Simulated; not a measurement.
# LaCoO3, r2SCAN: a self-consistent calculation at fixed positions

Program: an electronic-structure code (development build), plane waves with its own PAW datasets. The cell is strained, with displaced atoms. It was generated, and needn't be a real material.

## Input

Lengths are in Å, energies in eV and positions fractional. Keys for the starting density, mixing and convergence are left out.

```yaml
crystal:
  lattice:
    - [3.789255, 0.025282, 0.024521]
    - [0.025282, 3.862459, 0.086126]
    - [0.024521, 0.086126, 4.078355]
  atoms:
    - { symbol: La, position: [0.994379, 0.007628, 0.99755] }
    - { symbol: Co, position: [0.492786, 0.502801, 0.499233], spin: 3.0 }
    - { symbol: O, position: [0.501302, 0.498939, 0.008147] }
    - { symbol: O, position: [0.99172, 0.505039, 0.497231] }
    - { symbol: O, position: [0.502983, 0.002046, 0.499776] }
kpoints:
  mp_grid: { grid: [5, 5, 5], shift: [0.5, 0.5, 0.5] }
magnetization:
  spin_polarized: true
scf:
  occupations: { method: fermi_dirac, width: 0.056 }
hamiltonian:
  pseudopotentials: { kind: paw }
  xc: r2scan
basis:
  ecutwfc: 500
```

## Result

- Free energy: -13106.4951 eV per cell, -2621.2990 eV per atom (its zero depends on the PAW datasets)
- Energy extrapolated to zero smearing: -13106.4884 eV per cell
- Valence electrons: 46
- k-points at the start of the run: 63
- Spin: collinear
- Total spin moment of the cell: about 2.1 μB

Electrons near each atom are the smooth valence density's integral over a sphere (radii in Å: La 1.40, Co 1.39, O 0.95). The spheres may overlap, only waves up to 11 Å⁻¹ are summed, and the values aren't ionic charges. The spin moments are the program's own, from other spheres that don't overlap.

| Atom | Electrons | Spin moment, μB |
|---|---|---|
| La 1 | 8.02 | 0.00 |
| Co 2 | 17.44 | 1.86 |
| O 3 | 5.69 | -0.03 |
| O 4 | 5.73 | 0.06 |
| O 5 | 5.71 | 0.03 |

Long-wave Fourier components of the smooth valence density, as the integral over the cell of the density times exp(-iG·r), in electrons:

| h k l | d, Å | Re | Im |
|---|---|---|---|
| 0 0 1 | 4.075 | -13.2 | -0.34 |
| 0 1 0 | 3.860 | -13.3 | 0.03 |
| 1 0 0 | 3.789 | -13.3 | -0.02 |
| 0 1 1 | 2.865 | 11.4 | -0.09 |
| 1 0 1 | 2.792 | 11.1 | 0.66 |
| 1 0 -1 | 2.758 | 11.0 | 0.14 |
| 0 1 -1 | 2.744 | 10.9 | -0.87 |
| 1 1 0 | 2.721 | 10.9 | 0.33 |
| 1 -1 0 | 2.687 | 10.7 | 0.62 |
| 1 1 1 | 2.305 | 2.49 | -0.51 |
| 1 -1 -1 | 2.266 | 2.31 | -0.13 |
| 1 1 -1 | 2.223 | 2.10 | -0.23 |
| 1 -1 1 | 2.221 | 2.08 | -0.40 |
| 0 0 2 | 2.038 | 20.4 | -0.07 |

This state isn't known to be the ground state.
